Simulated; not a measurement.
# Pr2Pd2K2O6, PBE: a self-consistent calculation at fixed positions

Program: an electronic-structure code (development build), plane waves with its own PAW datasets. The cell matches entry 4307587 of the Crystallography Open Database, at 1.032 times its volume per atom.

## Input

Lengths are in Å, energies in eV and positions fractional. Keys for the starting density, mixing and convergence are left out.

```yaml
crystal:
  lattice:
    - [0.0, 3.999959, 0.0]
    - [6.701973, -1.999979, 0.0]
    - [1.952102, 0.0, -7.205818]
  atoms:
    - { symbol: Pr, position: [0.65052, 0.30104, 0.91897] }
    - { symbol: Pr, position: [0.34948, 0.69896, 0.08103] }
    - { symbol: Pd, position: [0.00665, 0.0133, 0.22254] }
    - { symbol: Pd, position: [0.99335, 0.9867, 0.77746] }
    - { symbol: K, position: [0.35751, 0.71502, 0.56441] }
    - { symbol: K, position: [0.64249, 0.28498, 0.43559] }
    - { symbol: O, position: [0.8322, 0.6644, 0.867] }
    - { symbol: O, position: [0.1678, 0.3356, 0.133] }
    - { symbol: O, position: [0.4938, 0.9876, 0.8011] }
    - { symbol: O, position: [0.5062, 0.0124, 0.1989] }
    - { symbol: O, position: [0.1515, 0.303, 0.7199] }
    - { symbol: O, position: [0.8485, 0.697, 0.2801] }
kpoints:
  mp_grid: { grid: [5, 3, 3], shift: [0.5, 0.0, 0.5] }
magnetization:
  spin_polarized: false
scf:
  occupations: { method: fermi_dirac }
  lower_state_search: "off"
hamiltonian:
  pseudopotentials: { kind: paw }
  xc: pbe
basis:
  ecutwfc: 420
```

## Result

- Free energy: -34302.5425 eV per cell, -2858.5452 eV per atom (its zero depends on the PAW datasets)
- Energy extrapolated to zero smearing: -34302.0839 eV per cell
- Valence electrons: 116
- k-points at the start of the run: 23
- Spin: not polarised

Electrons near each atom are the smooth valence density's integral over a sphere (radii in Å: Pr 1.40, Pd 1.40, K 1.40, O 0.95). The spheres may overlap, only waves up to 11 Å⁻¹ are summed, and the values aren't ionic charges.

| Atom | Electrons |
|---|---|
| Pr 1 | 10.39 |
| Pr 2 | 10.39 |
| Pd 3 | 17.61 |
| Pd 4 | 17.61 |
| K 5 | 7.87 |
| K 6 | 7.87 |
| O 7 | 5.61 |
| O 8 | 5.61 |
| O 9 | 5.69 |
| O 10 | 5.69 |
| O 11 | 5.60 |
| O 12 | 5.60 |

Long-wave Fourier components of the smooth valence density, as its integral over the cell times exp(-iG·r), in electrons:

| h k l | d, Å | Re | Im |
|---|---|---|---|
| 0 0 1 | 7.206 | 19.4 | 0.00 |
| 0 1 0 | 6.469 | 24.1 | 0.00 |
| 0 1 1 | 5.596 | 6.56 | 0.00 |
| 0 1 -1 | 4.288 | 0.66 | 0.00 |
| 1 -1 0 | 3.821 | 11.6 | 0.00 |
| 1 0 0 | 3.821 | 11.6 | 0.00 |
| 0 0 2 | 3.603 | -27.3 | 0.00 |
| 0 1 2 | 3.569 | -26.4 | 0.00 |
| 1 -1 -1 | 3.490 | 2.21 | 0.00 |
| 1 0 1 | 3.490 | 2.21 | 0.00 |
| 0 2 1 | 3.290 | -1.08 | 0.00 |
| 1 0 -1 | 3.273 | 3.92 | 0.00 |
| 1 -1 1 | 3.273 | 3.92 | 0.00 |
| 0 2 0 | 3.234 | 1.85 | 0.00 |

This state isn't known to be the ground state.
